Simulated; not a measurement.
# Nd2Se2, PBE: a self-consistent calculation at fixed positions

Program: an electronic-structure code (development build), plane waves with its own PAW datasets. The cell is a known structure type with other elements put in, at an estimated volume. It was generated, and needn't be a real material.

## Input

Lengths are in Å, energies in eV and positions fractional. Keys for the starting density, mixing and convergence are left out.

```yaml
crystal:
  lattice:
    - [6.35514783, 3.17757392, 3.17757392]
    - [3.17757392, 6.35514783, 3.17757392]
    - [3.17757392, 3.17757392, 6.35514783]
  symmetry: { detect: false, time_reversal: true }
  atoms:
    - { symbol: Nd, position: [0.0, 0.0, 0.0], spin: 4.0 }
    - { symbol: Nd, position: [0.5, 0.5, 0.5], spin: 4.0 }
    - { symbol: Se, position: [0.25, 0.25, 0.25] }
    - { symbol: Se, position: [0.75, 0.75, 0.75] }
kpoints:
  mp_grid: { grid: [5, 5, 5], shift: [0.0, 0.0, 0.0] }
magnetization:
  spin_polarized: true
scf:
  occupations: { method: gaussian, width: 0.0998 }
hamiltonian:
  pseudopotentials: { kind: paw }
  xc: pbe
basis:
  ecutwfc: 420
```

## Result

- Free energy: -25607.7995 eV per cell, -6401.9499 eV per atom (its zero depends on the PAW datasets)
- Energy extrapolated to zero smearing: -25607.7832 eV per cell
- Valence electrons: 60
- k-points at the start of the run: 63
- Spin: collinear
- Total spin moment of the cell: about 7.7 μB

Electrons near each atom are the smooth valence density's integral over a sphere (radii in Å: Nd 1.40, Se 1.40). The spheres may overlap, only waves up to 11 Å⁻¹ are summed, and the values aren't ionic charges. The spin moments are the program's own, from other spheres that don't overlap.

| Atom | Electrons | Spin moment, μB |
|---|---|---|
| Nd 1 | 11.53 | 3.62 |
| Nd 2 | 11.53 | 3.62 |
| Se 3 | 15.05 | -0.04 |
| Se 4 | 15.05 | -0.04 |

Long-wave Fourier components of the smooth valence density, as its integral over the cell times exp(-iG·r), in electrons:

| h k l | d, Å | Re | Im |
|---|---|---|---|
| 2 2 2 | 3.669 | -8.16 | 0.00 |
| 0 1 1 | 3.669 | -8.16 | 0.00 |
| 1 0 1 | 3.669 | -8.16 | 0.00 |
| 1 1 0 | 3.669 | -8.18 | 0.00 |
| 1 2 1 | 3.178 | 36.9 | 0.00 |
| 2 1 1 | 3.178 | 36.9 | 0.00 |
| 1 1 2 | 3.178 | 36.9 | 0.00 |
| 3 2 3 | 2.247 | 25.9 | 0.00 |
| 3 3 2 | 2.247 | 25.9 | 0.00 |
| 2 3 3 | 2.247 | 25.9 | 0.00 |
| 1 0 -1 | 2.247 | 25.9 | 0.00 |
| 1 -1 0 | 2.247 | 25.9 | 0.00 |
| 0 1 -1 | 2.247 | 25.9 | 0.00 |
| 3 4 3 | 1.916 | -8.79 | 0.00 |

This state isn't known to be the ground state. An open f shell has many self-consistent states, and a run often ends in a higher one.
